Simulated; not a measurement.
# Pr4In2Zn10, PBE: a self-consistent calculation at fixed positions

Program: an electronic-structure code (development build), plane waves with its own PAW datasets. The cell is a known structure type with other elements put in, then strained and with its atoms displaced. It was generated, and needn't be a real material.

## Input

Lengths are in Å, energies in eV and positions fractional. Keys for the starting density, mixing and convergence are left out.

```yaml
crystal:
  lattice:
    - [4.522421, -0.012642, 0.0243]
    - [2.284763, -8.33854, 8.5e-05]
    - [-0.049671, -0.013237, -9.297852]
  atoms:
    - { symbol: Pr, position: [0.663156, 0.439024, 0.749592] }
    - { symbol: Pr, position: [0.172839, 0.560248, 0.263787] }
    - { symbol: Pr, position: [0.000964, 0.995767, 0.013591] }
    - { symbol: Pr, position: [0.027349, 0.008674, 0.476865] }
    - { symbol: In, position: [0.406591, 0.085239, 0.765411] }
    - { symbol: In, position: [0.55311, 0.894108, 0.26209] }
    - { symbol: Zn, position: [0.200122, 0.639471, 0.859919] }
    - { symbol: Zn, position: [0.810089, 0.365526, 0.367613] }
    - { symbol: Zn, position: [0.765112, 0.38333, 0.112687] }
    - { symbol: Zn, position: [0.196136, 0.610895, 0.59225] }
    - { symbol: Zn, position: [0.337674, 0.298453, 0.975797] }
    - { symbol: Zn, position: [0.685856, 0.667713, 0.469268] }
    - { symbol: Zn, position: [0.638893, 0.717992, 0.025532] }
    - { symbol: Zn, position: [0.348143, 0.330868, 0.521919] }
    - { symbol: Zn, position: [0.570178, 0.79029, 0.730375] }
    - { symbol: Zn, position: [0.420591, 0.249343, 0.286597] }
kpoints:
  mp_grid: { grid: [4, 2, 2], shift: [0.0, 0.0, 0.0] }
magnetization:
  spin_polarized: false
scf:
  occupations: { method: fermi_dirac }
  lower_state_search: "off"
hamiltonian:
  pseudopotentials: { kind: paw }
  xc: pbe
basis:
  ecutwfc: 420
```

## Result

- Free energy: -72123.8337 eV per cell, -4507.7396 eV per atom (its zero depends on the PAW datasets)
- Energy extrapolated to zero smearing: -72122.8820 eV per cell
- Valence electrons: 198
- k-points at the start of the run: 12
- Spin: not polarised

Electrons near each atom are the smooth valence density's integral over a sphere (radii in Å: Pr 1.40, In 1.40, Zn 1.40). The spheres may overlap, only waves up to 11 Å⁻¹ are summed, and the values aren't ionic charges.

| Atom | Electrons |
|---|---|
| Pr 1 | 10.54 |
| Pr 2 | 10.52 |
| Pr 3 | 10.35 |
| Pr 4 | 10.34 |
| In 5 | 11.58 |
| In 6 | 11.62 |
| Zn 7 | 11.35 |
| Zn 8 | 11.54 |
| Zn 9 | 11.33 |
| Zn 10 | 11.52 |
| Zn 11 | 11.23 |
| Zn 12 | 11.40 |
| Zn 13 | 11.18 |
| Zn 14 | 11.46 |
| Zn 15 | 11.28 |
| Zn 16 | 11.48 |

Long-wave Fourier components of the smooth valence density, as its integral over the cell times exp(-iG·r), in electrons:

| h k l | d, Å | Re | Im |
|---|---|---|---|
| 0 0 1 | 9.297 | -6.01 | -4.00 |
| 0 1 0 | 8.332 | -24.6 | 0.74 |
| 0 1 1 | 6.214 | -8.09 | 2.31 |
| 0 1 -1 | 6.196 | 22.7 | -1.46 |
| 0 0 2 | 4.649 | 1.87 | 9.72 |
| 1 1 0 | 4.371 | -11.8 | 0.67 |
| 1 0 0 | 4.358 | -29.5 | -4.05 |
| 0 2 0 | 4.166 | -11.1 | 7.11 |
| 0 1 2 | 4.065 | 1.95 | 1.45 |
| 0 1 -2 | 4.055 | -9.63 | -3.45 |
| 1 1 -1 | 3.970 | 4.03 | -6.13 |
| 1 0 -1 | 3.963 | -17.7 | 10.7 |
| 1 1 1 | 3.941 | -1.15 | -0.77 |
| 1 0 1 | 3.929 | 14.6 | -4.79 |

This state isn't known to be the ground state.
